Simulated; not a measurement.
# F12Sb2Ba, PBE: a self-consistent calculation at fixed positions

Program: an electronic-structure code (development build), plane waves with its own PAW datasets. The cell is strained, with displaced atoms. It was generated, and needn't be a real material.

## Input

Lengths are in Å, energies in eV and positions fractional. Keys for the starting density, mixing and convergence are left out.

```yaml
crystal:
  lattice:
    - [4.755251, 0.004169, 0.013839]
    - [-2.200001, 4.453266, 0.003022]
    - [-1.474825, -3.135928, 7.65184]
  atoms:
    - { symbol: F, position: [0.298382, 0.88443, 0.520002] }
    - { symbol: Sb, position: [0.896248, 0.60502, 0.381769] }
    - { symbol: Sb, position: [0.612036, 0.304064, 0.90421] }
    - { symbol: F, position: [0.197674, 0.024437, 0.781316] }
    - { symbol: F, position: [0.761186, 0.842117, 0.517488] }
    - { symbol: F, position: [0.459666, 0.490998, 0.022857] }
    - { symbol: F, position: [0.634037, 0.482576, 0.771949] }
    - { symbol: F, position: [0.711214, 0.020417, 0.766507] }
    - { symbol: F, position: [0.992314, 0.374538, 0.253908] }
    - { symbol: F, position: [0.496018, 0.385973, 0.291854] }
    - { symbol: F, position: [0.538428, 0.071042, 0.031394] }
    - { symbol: F, position: [0.911679, 0.816686, 0.26238] }
    - { symbol: F, position: [0.970212, 0.519943, 0.035445] }
    - { symbol: Ba, position: [0.038748, 0.007969, 0.991088] }
    - { symbol: F, position: [0.825279, 0.408006, 0.532582] }
kpoints:
  mp_grid: { grid: [5, 4, 3], shift: [0.0, 0.5, 0.0] }
magnetization:
  spin_polarized: false
scf:
  occupations: { method: fermi_dirac }
  lower_state_search: "off"
hamiltonian:
  pseudopotentials: { kind: paw }
  xc: pbe
basis:
  ecutwfc: 420
```

## Result

- Free energy: -28597.7524 eV per cell, -1906.5168 eV per atom (its zero depends on the PAW datasets)
- Energy extrapolated to zero smearing: -28597.7524 eV per cell
- Valence electrons: 124
- k-points at the start of the run: 30
- Spin: not polarised

Electrons near each atom are the smooth valence density's integral over a sphere (radii in Å: F 0.96, Sb 1.40, Ba 1.40). The spheres may overlap, only waves up to 11 Å⁻¹ are summed, and the values aren't ionic charges.

| Atom | Electrons |
|---|---|
| F 1 | 6.91 |
| Sb 2 | 18.11 |
| Sb 3 | 18.83 |
| F 4 | 7.01 |
| F 5 | 6.87 |
| F 6 | 7.05 |
| F 7 | 7.08 |
| F 8 | 6.85 |
| F 9 | 7.04 |
| F 10 | 7.06 |
| F 11 | 7.00 |
| F 12 | 7.06 |
| F 13 | 7.18 |
| Ba 14 | 8.03 |
| F 15 | 6.86 |

Long-wave Fourier components of the smooth valence density, as the integral over the cell of the density times exp(-iG·r), in electrons:

| h k l | d, Å | Re | Im |
|---|---|---|---|
| 0 0 1 | 7.663 | 9.24 | -1.85 |
| 0 1 -1 | 4.389 | -7.57 | -39.5 |
| 1 0 -1 | 4.177 | -12.6 | 12.8 |
| 0 1 0 | 4.127 | -10.6 | -5.34 |
| 1 -1 0 | 4.120 | -2.63 | -34.5 |
| 1 0 0 | 4.025 | 2.73 | 27.0 |
| 0 0 2 | 3.831 | 9.47 | 17.9 |
| 1 -1 1 | 3.688 | 2.99 | -0.95 |
| 1 -1 -1 | 3.573 | 2.01 | 0.38 |
| 0 1 -2 | 3.554 | -4.79 | 13.1 |
| 1 0 -2 | 3.391 | 5.18 | 0.66 |
| 0 1 1 | 3.169 | 7.67 | -2.97 |
| 1 0 1 | 3.159 | -14.7 | -20.3 |
| 1 -1 2 | 2.861 | 3.60 | 1.81 |

This state isn't known to be the ground state.
